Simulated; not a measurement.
# CeFe5, PBE +U with spin-orbit coupling: a self-consistent calculation at fixed positions

Program: an electronic-structure code (development build), plane waves with its own PAW datasets. The cell matches entry 1524975 of the Crystallography Open Database, at 1.005 times its volume per atom.

## Input

Lengths are in Å, energies in eV and positions fractional. Keys for the starting density, mixing and convergence are left out.

```yaml
crystal:
  lattice:
    - [2.433793, 4.215449, 0.0]
    - [-2.433793, 4.215449, 0.0]
    - [0.0, 0.0, 4.006243]
  atoms:
    - { symbol: Ce, position: [0.0, 0.0, 0.0] }
    - { symbol: Fe, position: [0.3333, 0.3334, 0.0] }
    - { symbol: Fe, position: [0.6666, 0.6667, 0.0] }
    - { symbol: Fe, position: [0.5, 0.5, 0.5] }
    - { symbol: Fe, position: [0.5, 0.0, 0.5] }
    - { symbol: Fe, position: [0.0, 0.5, 0.5] }
kpoints:
  mp_grid: { grid: [4, 4, 5], shift: [0.0, 0.0, 0.5] }
magnetization:
  noncollinear: true
  spin_orbit: true
scf:
  occupations: { method: gaussian, width: 0.0232 }
hamiltonian:
  pseudopotentials: { kind: paw_fr }
  xc: pbe
  hubbard:
    projectors: all-electron-ortho-atomic
    sites: [{ species: Fe, l: d, u_eff: 2.67 }]
basis:
  ecutwfc: 420
```

## Result

- Free energy: -28969.7448 eV per cell, -4828.2908 eV per atom (its zero depends on the PAW datasets)
- Energy extrapolated to zero smearing: -28969.7428 eV per cell
- Valence electrons: 92
- k-points at the start of the run: 21
- Spin: spinor wavefunctions, with every site's spin moment under 0.01 μB

Electrons near each atom are the smooth valence density's integral over a sphere (radii in Å: Ce 1.40, Fe 1.40). The spheres may overlap, only waves up to 11 Å⁻¹ are summed, and the values aren't ionic charges.

| Atom | Electrons |
|---|---|
| Ce 1 | 9.50 |
| Fe 2 | 16.11 |
| Fe 3 | 16.11 |
| Fe 4 | 16.11 |
| Fe 5 | 16.12 |
| Fe 6 | 16.12 |

Eigenvalues of the Hubbard occupation matrices (spin and orbital together):

- Fe 2 3d: 0.58 0.58 0.64 0.64 0.65 0.65 0.78 0.78 0.83 0.83
- Fe 3 3d: 0.58 0.58 0.64 0.64 0.65 0.65 0.78 0.78 0.83 0.83
- Fe 4 3d: 0.52 0.52 0.65 0.65 0.71 0.71 0.73 0.73 0.85 0.85
- Fe 5 3d: 0.52 0.52 0.65 0.65 0.71 0.71 0.73 0.73 0.85 0.85
- Fe 6 3d: 0.52 0.52 0.65 0.65 0.71 0.71 0.73 0.73 0.85 0.85

Long-wave Fourier components of the smooth valence density, as its integral over the cell times exp(-iG·r), in electrons:

| h k l | d, Å | Re | Im |
|---|---|---|---|
| 0 1 0 | 4.215 | -19.6 | 0.00 |
| 1 0 0 | 4.215 | -19.6 | 0.00 |
| 1 1 0 | 4.215 | -19.6 | 0.00 |
| 0 0 1 | 4.006 | -6.27 | 0.00 |
| 0 1 1 | 2.904 | 4.28 | 0.00 |
| 0 1 -1 | 2.904 | 4.28 | 0.00 |
| 1 0 1 | 2.904 | 4.28 | 0.00 |
| 1 0 -1 | 2.904 | 4.28 | 0.00 |
| 1 1 1 | 2.904 | 4.29 | 0.00 |
| 1 1 -1 | 2.904 | 4.29 | 0.00 |
| 1 -1 0 | 2.434 | 12.8 | 0.01 |
| 1 2 0 | 2.434 | 12.8 | -0.01 |
| 2 1 0 | 2.434 | 12.8 | 0.01 |
| 0 2 0 | 2.108 | 19.4 | 0.01 |

A later search on this cell and these settings reached a state 850 meV per atom lower, so the state above isn't the ground state. An open f shell has many self-consistent states, and a run often ends in a higher one.
